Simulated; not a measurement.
# Sb2Li6, r2SCAN: a self-consistent calculation at fixed positions

Program: an electronic-structure code (development build), plane waves with its own PAW datasets. The cell is strained, with displaced atoms. It was generated, and needn't be a real material.

## Input

Lengths are in Å, energies in eV and positions fractional. Keys for the starting density, mixing and convergence are left out.

```yaml
crystal:
  lattice:
    - [4.528805, 0.018954, 0.020827]
    - [-2.247988, 4.235213, 0.077379]
    - [0.036812, 0.179178, 8.337586]
  atoms:
    - { symbol: Sb, position: [0.371655, 0.708907, 0.238905] }
    - { symbol: Sb, position: [0.701862, 0.388522, 0.738654] }
    - { symbol: Li, position: [0.022364, 0.971437, 0.256651] }
    - { symbol: Li, position: [0.968998, 0.021386, 0.749058] }
    - { symbol: Li, position: [0.275739, 0.614201, 0.578518] }
    - { symbol: Li, position: [0.683175, 0.375411, 0.100277] }
    - { symbol: Li, position: [0.25489, 0.650116, 0.904286] }
    - { symbol: Li, position: [0.747661, 0.380519, 0.395704] }
kpoints:
  mp_grid: { grid: [5, 4, 2], shift: [0.0, 0.5, 0.5] }
magnetization:
  spin_polarized: false
scf:
  occupations: { method: fermi_dirac }
  lower_state_search: "off"
hamiltonian:
  pseudopotentials: { kind: paw }
  xc: r2scan
basis:
  ecutwfc: 500
```

## Result

- Free energy: -14234.2806 eV per cell, -1779.2851 eV per atom (its zero depends on the PAW datasets)
- Energy extrapolated to zero smearing: -14234.2805 eV per cell
- Valence electrons: 48
- k-points at the start of the run: 20
- Spin: not polarised

Electrons near each atom are the smooth valence density's integral over a sphere (radii in Å: Sb 1.40, Li 1.40). The spheres may overlap, only waves up to 11 Å⁻¹ are summed, and the values aren't ionic charges.

| Atom | Electrons |
|---|---|
| Sb 1 | 13.29 |
| Sb 2 | 13.29 |
| Li 3 | 2.82 |
| Li 4 | 2.73 |
| Li 5 | 2.67 |
| Li 6 | 2.59 |
| Li 7 | 2.63 |
| Li 8 | 2.63 |

Long-wave Fourier components of the smooth valence density, as its integral over the cell times exp(-iG·r), in electrons:

| h k l | d, Å | Re | Im |
|---|---|---|---|
| 0 0 1 | 8.332 | -0.27 | -0.40 |
| 0 1 0 | 4.242 | -13.5 | 3.99 |
| 0 0 2 | 4.166 | -23.6 | -2.79 |
| 1 0 0 | 4.008 | -8.03 | 2.55 |
| 1 -1 0 | 3.982 | -11.0 | -1.21 |
| 0 1 1 | 3.846 | 15.4 | -3.78 |
| 0 1 -1 | 3.717 | -13.6 | 6.27 |
| 1 0 1 | 3.651 | -14.4 | 3.19 |
| 1 -1 -1 | 3.610 | -13.5 | -0.72 |
| 1 -1 1 | 3.576 | 13.2 | 1.68 |
| 1 0 -1 | 3.573 | 12.6 | -5.56 |
| 0 1 2 | 3.037 | 3.47 | -0.97 |
| 1 0 2 | 2.929 | 4.84 | -0.56 |
| 0 1 -2 | 2.912 | 3.35 | -3.83 |

This state isn't known to be the ground state.
